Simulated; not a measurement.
# Ir4Nd2, PBE: a self-consistent calculation at fixed positions

Program: an electronic-structure code (development build), plane waves with its own PAW datasets. The cell matches entry 1538594 of the Crystallography Open Database, at 1.016 times its volume per atom.

## Input

Lengths are in Å, energies in eV and positions fractional. Keys for the starting density, mixing and convergence are left out.

```yaml
crystal:
  lattice:
    - [0.0, 3.822411, 3.822411]
    - [3.822411, 0.0, 3.822411]
    - [3.822411, 3.822411, 0.0]
  atoms:
    - { symbol: Ir, position: [0.625, 0.625, 0.625] }
    - { symbol: Ir, position: [0.125, 0.625, 0.625] }
    - { symbol: Ir, position: [0.625, 0.625, 0.125] }
    - { symbol: Ir, position: [0.625, 0.125, 0.625] }
    - { symbol: Nd, position: [0.0, 0.0, 0.0] }
    - { symbol: Nd, position: [0.25, 0.25, 0.25] }
kpoints:
  mp_grid: { grid: [4, 4, 4], shift: [0.0, 0.0, 0.0] }
magnetization:
  spin_polarized: false
scf:
  occupations: { method: fermi_dirac }
  lower_state_search: "off"
hamiltonian:
  pseudopotentials: { kind: paw }
  xc: pbe
basis:
  ecutwfc: 420
```

## Result

- Free energy: -62404.9433 eV per cell, -10400.8239 eV per atom (its zero depends on the PAW datasets)
- Energy extrapolated to zero smearing: -62404.4500 eV per cell
- Valence electrons: 96
- k-points at the start of the run: 8
- Spin: not polarised

Electrons near each atom are the smooth valence density's integral over a sphere (radii in Å: Ir 1.40, Nd 1.40). The spheres may overlap, only waves up to 11 Å⁻¹ are summed, and the values aren't ionic charges.

| Atom | Electrons |
|---|---|
| Ir 1 | 16.05 |
| Ir 2 | 16.05 |
| Ir 3 | 16.05 |
| Ir 4 | 16.05 |
| Nd 5 | 11.64 |
| Nd 6 | 11.64 |

Long-wave Fourier components of the smooth valence density, as its integral over the cell times exp(-iG·r), in electrons:

| h k l | d, Å | Re | Im |
|---|---|---|---|
| 0 0 1 | 4.414 | -9.05 | 9.05 |
| 0 1 0 | 4.414 | -9.05 | 9.05 |
| 1 0 0 | 4.414 | -9.05 | 9.05 |
| 1 1 1 | 4.414 | -9.05 | -9.05 |
| 0 1 -1 | 2.703 | 11.1 | 0.00 |
| 1 0 -1 | 2.703 | 11.1 | 0.00 |
| 1 1 2 | 2.703 | 11.1 | 0.00 |
| 1 -1 0 | 2.703 | 11.1 | 0.00 |
| 1 2 1 | 2.703 | 11.1 | 0.00 |
| 2 1 1 | 2.703 | 11.1 | 0.00 |
| 0 1 2 | 2.305 | 14.5 | 14.5 |
| 0 2 1 | 2.305 | 14.5 | 14.5 |
| 1 0 2 | 2.305 | 14.5 | 14.5 |
| 1 1 -1 | 2.305 | 14.5 | -14.5 |

This state isn't known to be the ground state.
